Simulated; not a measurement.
# O2Na5SNi, r2SCAN: a self-consistent calculation at fixed positions

Program: an electronic-structure code (development build), plane waves with its own PAW datasets. The cell is a slab in vacuum. It was generated, and needn't be a real material.

## Input

Lengths are in Å, energies in eV and positions fractional. Keys for the starting density, mixing and convergence are left out.

```yaml
crystal:
  lattice:
    - [4.60369, 0.0, 0.0]
    - [-0.033674, -9.269393, 0.0]
    - [0.0, 0.0, 20.03836523]
  atoms:
    - { symbol: O, position: [0.97637, 0.33975, 0.46742553] }
    - { symbol: O, position: [0.012356, 0.985069, 0.57069725] }
    - { symbol: Na, position: [0.028247, 0.47766, 0.57511293] }
    - { symbol: Na, position: [0.50908, 0.339396, 0.46251035] }
    - { symbol: Na, position: [0.993879, 0.822021, 0.46205648] }
    - { symbol: Na, position: [0.527438, 0.95457, 0.5758137] }
    - { symbol: S, position: [0.495791, 0.659965, 0.52986672] }
    - { symbol: Na, position: [0.055001, 0.521878, 0.4241863] }
    - { symbol: Ni, position: [0.035623, 0.133685, 0.5204446] }
kpoints:
  mp_grid: { grid: [4, 2, 1], shift: [0.5, 0.5, 0.0] }
magnetization:
  spin_polarized: true
scf:
  occupations: { method: fermi_dirac }
hamiltonian:
  pseudopotentials: { kind: paw }
  xc: r2scan
efield:
  axis: 3
  dipole_correction: true
basis:
  ecutwfc: 500
```

## Result

- Free energy: -15332.6472 eV per cell, -1703.6275 eV per atom (its zero depends on the PAW datasets)
- Energy extrapolated to zero smearing: -15332.6030 eV per cell
- Valence electrons: 81
- k-points at the start of the run: 4
- Spin: collinear
- Total spin moment of the cell: about 1.4 μB

Electrons near each atom are the smooth valence density's integral over a sphere (radii in Å: O 0.95, Na 1.40, S 1.32, Ni 1.38). The spheres may overlap, only waves up to 11 Å⁻¹ are summed, and the values aren't ionic charges. The spin moments are the program's own, from other spheres that don't overlap.

| Atom | Electrons | Spin moment, μB |
|---|---|---|
| O 1 | 5.60 | 0.04 |
| O 2 | 5.63 | 0.20 |
| Na 3 | 8.18 | 0.00 |
| Na 4 | 8.37 | 0.00 |
| Na 5 | 8.18 | 0.00 |
| Na 6 | 8.31 | 0.00 |
| S 7 | 5.18 | 0.01 |
| Na 8 | 8.56 | 0.00 |
| Ni 9 | 17.78 | 0.95 |

Long-wave Fourier components of the smooth valence density, as its integral over the cell times exp(-iG·r), in electrons:

| h k l | d, Å | Re | Im |
|---|---|---|---|
| 0 0 1 | 20.038 | -76.0 | 4.68 |
| 0 0 2 | 10.019 | 62.1 | -8.02 |
| 0 1 0 | 9.269 | 1.86 | -9.77 |
| 0 1 1 | 8.413 | -2.76 | 18.1 |
| 0 1 -1 | 8.413 | -1.70 | 1.88 |
| 0 1 2 | 6.804 | 4.13 | -25.0 |
| 0 1 -2 | 6.804 | 2.35 | 4.01 |
| 0 0 3 | 6.679 | -42.8 | 9.00 |
| 0 1 3 | 5.419 | -5.50 | 29.0 |
| 0 1 -3 | 5.419 | -3.69 | -7.06 |
| 0 0 4 | 5.010 | 22.1 | -7.28 |
| 0 2 0 | 4.635 | 12.3 | 3.19 |
| 1 0 0 | 4.604 | 29.0 | -5.10 |
| 0 2 1 | 4.516 | -7.25 | 4.53 |

This state isn't known to be the ground state.
